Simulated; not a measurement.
# Ti2Te2, PBE +U: a self-consistent calculation at fixed positions

Program: an electronic-structure code (development build), plane waves with its own PAW datasets. The cell is a known structure type with other elements put in, at an estimated volume. It was generated, and needn't be a real material.

## Input

Lengths are in Å, energies in eV and positions fractional. Keys for the starting density, mixing and convergence are left out.

```yaml
crystal:
  lattice:
    - [6.0303913, 3.01519565, 3.01519565]
    - [3.01519565, 6.0303913, 3.01519565]
    - [3.01519565, 3.01519565, 6.0303913]
  atoms:
    - { symbol: Ti, position: [0.0, 0.0, 0.0], spin: 1.0 }
    - { symbol: Ti, position: [0.5, 0.5, 0.5], spin: -1.0 }
    - { symbol: Te, position: [0.25, 0.25, 0.25] }
    - { symbol: Te, position: [0.75, 0.75, 0.75] }
kpoints:
  mp_grid: { grid: [5, 5, 5], shift: [0.0, 0.0, 0.0] }
magnetization:
  spin_polarized: true
scf:
  occupations: { method: fermi_dirac, width: 0.015 }
hamiltonian:
  pseudopotentials: { kind: paw }
  xc: pbe
  hubbard:
    sites: [{ species: Ti, l: d, u_eff: 5.35 }]
    projectors: all-electron-ortho-atomic
basis:
  ecutwfc: 420
```

## Result

- Free energy: -18956.3787 eV per cell, -4739.0947 eV per atom (its zero depends on the PAW datasets)
- Energy extrapolated to zero smearing: -18956.3787 eV per cell
- Valence electrons: 56
- k-points at the start of the run: 63 (the crystal's symmetry wasn't imposed)
- Spin: collinear
- Total spin moment of the cell: about 0.0 μB

Electrons near each atom are the smooth valence density's integral over a sphere (radii in Å: Ti 1.40, Te 1.40). The spheres may overlap, only waves up to 11 Å⁻¹ are summed, and the values aren't ionic charges. The spin moments are the program's own, from other spheres that don't overlap.

| Atom | Electrons | Spin moment, μB |
|---|---|---|
| Ti 1 | 10.48 | 1.77 |
| Ti 2 | 10.48 | -1.77 |
| Te 3 | 14.29 | 0.00 |
| Te 4 | 14.29 | 0.00 |

Long-wave Fourier components of the smooth valence density, as its integral over the cell times exp(-iG·r), in electrons:

| h k l | d, Å | Re | Im |
|---|---|---|---|
| 0 1 1 | 3.482 | -5.24 | 0.00 |
| 1 0 1 | 3.482 | -5.24 | 0.00 |
| 1 1 0 | 3.482 | -5.15 | 0.00 |
| 2 2 2 | 3.482 | -5.24 | 0.00 |
| 1 1 2 | 3.015 | 33.4 | 0.00 |
| 1 2 1 | 3.015 | 33.5 | 0.00 |
| 2 1 1 | 3.015 | 33.5 | 0.00 |
| 3 2 3 | 2.132 | 23.4 | 0.00 |
| 0 1 -1 | 2.132 | 23.8 | 0.00 |
| 1 0 -1 | 2.132 | 23.8 | 0.00 |
| 1 -1 0 | 2.132 | 23.4 | 0.00 |
| 2 3 3 | 2.132 | 23.4 | 0.00 |
| 3 3 2 | 2.132 | 23.8 | 0.00 |
| 3 4 3 | 1.818 | -1.61 | 0.00 |

This state isn't known to be the ground state.
